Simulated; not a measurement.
# F6SrVRb2, r2SCAN: a self-consistent calculation at fixed positions

Program: an electronic-structure code (development build), plane waves with its own PAW datasets. The cell is a known structure type with other elements put in, at an estimated volume. It was generated, and needn't be a real material.

## Input

Lengths are in Å, energies in eV and positions fractional. Keys for the starting density, mixing and convergence are left out.

```yaml
crystal:
  lattice:
    - [0.0, 4.290212, 4.290212]
    - [4.290212, 0.0, 4.290212]
    - [4.290212, 4.290212, 0.0]
  atoms:
    - { symbol: F, position: [0.77, 0.23, 0.23] }
    - { symbol: F, position: [0.23, 0.77, 0.23] }
    - { symbol: F, position: [0.23, 0.77, 0.77] }
    - { symbol: F, position: [0.77, 0.23, 0.77] }
    - { symbol: F, position: [0.23, 0.23, 0.77] }
    - { symbol: F, position: [0.77, 0.77, 0.23] }
    - { symbol: Sr, position: [0.5, 0.5, 0.5] }
    - { symbol: V, position: [0.0, 0.0, 0.0] }
    - { symbol: Rb, position: [0.25, 0.25, 0.25] }
    - { symbol: Rb, position: [0.75, 0.75, 0.75] }
kpoints:
  mp_grid: { grid: [4, 4, 4], shift: [0.0, 0.0, 0.0] }
magnetization:
  spin_polarized: false
scf:
  occupations: { method: fermi_dirac }
  lower_state_search: "off"
hamiltonian:
  pseudopotentials: { kind: paw }
  xc: r2scan
basis:
  ecutwfc: 500
```

## Result

- Free energy: -17899.9951 eV per cell, -1789.9995 eV per atom (its zero depends on the PAW datasets)
- Energy extrapolated to zero smearing: -17899.8003 eV per cell
- Valence electrons: 83
- k-points at the start of the run: 8
- Spin: not polarised

Electrons near each atom are the smooth valence density's integral over a sphere (radii in Å: F 0.96, Sr 1.40, V 1.40, Rb 1.40). The spheres may overlap, only waves up to 11 Å⁻¹ are summed, and the values aren't ionic charges.

| Atom | Electrons |
|---|---|
| F 1 | 6.78 |
| F 2 | 6.78 |
| F 3 | 6.78 |
| F 4 | 6.78 |
| F 5 | 6.78 |
| F 6 | 6.78 |
| Sr 7 | 8.25 |
| V 8 | 12.94 |
| Rb 9 | 7.47 |
| Rb 10 | 7.47 |

Long-wave Fourier components of the smooth valence density, as its integral over the cell times exp(-iG·r), in electrons:

| h k l | d, Å | Re | Im |
|---|---|---|---|
| 0 0 1 | 4.954 | 8.49 | 0.00 |
| 0 1 0 | 4.954 | 8.49 | 0.00 |
| 1 0 0 | 4.954 | 8.49 | 0.00 |
| 1 1 1 | 4.954 | 8.49 | 0.00 |
| 0 1 1 | 4.290 | 18.0 | 0.00 |
| 1 0 1 | 4.290 | 18.0 | 0.00 |
| 1 1 0 | 4.290 | 18.0 | 0.00 |
| 0 1 -1 | 3.034 | 11.2 | 0.00 |
| 1 0 -1 | 3.034 | 11.2 | 0.00 |
| 1 1 2 | 3.034 | 11.2 | 0.00 |
| 1 2 1 | 3.034 | 11.2 | 0.00 |
| 1 -1 0 | 3.034 | 11.2 | 0.00 |
| 2 1 1 | 3.034 | 11.2 | 0.00 |
| 0 1 2 | 2.587 | 2.45 | 0.00 |

This state isn't known to be the ground state.
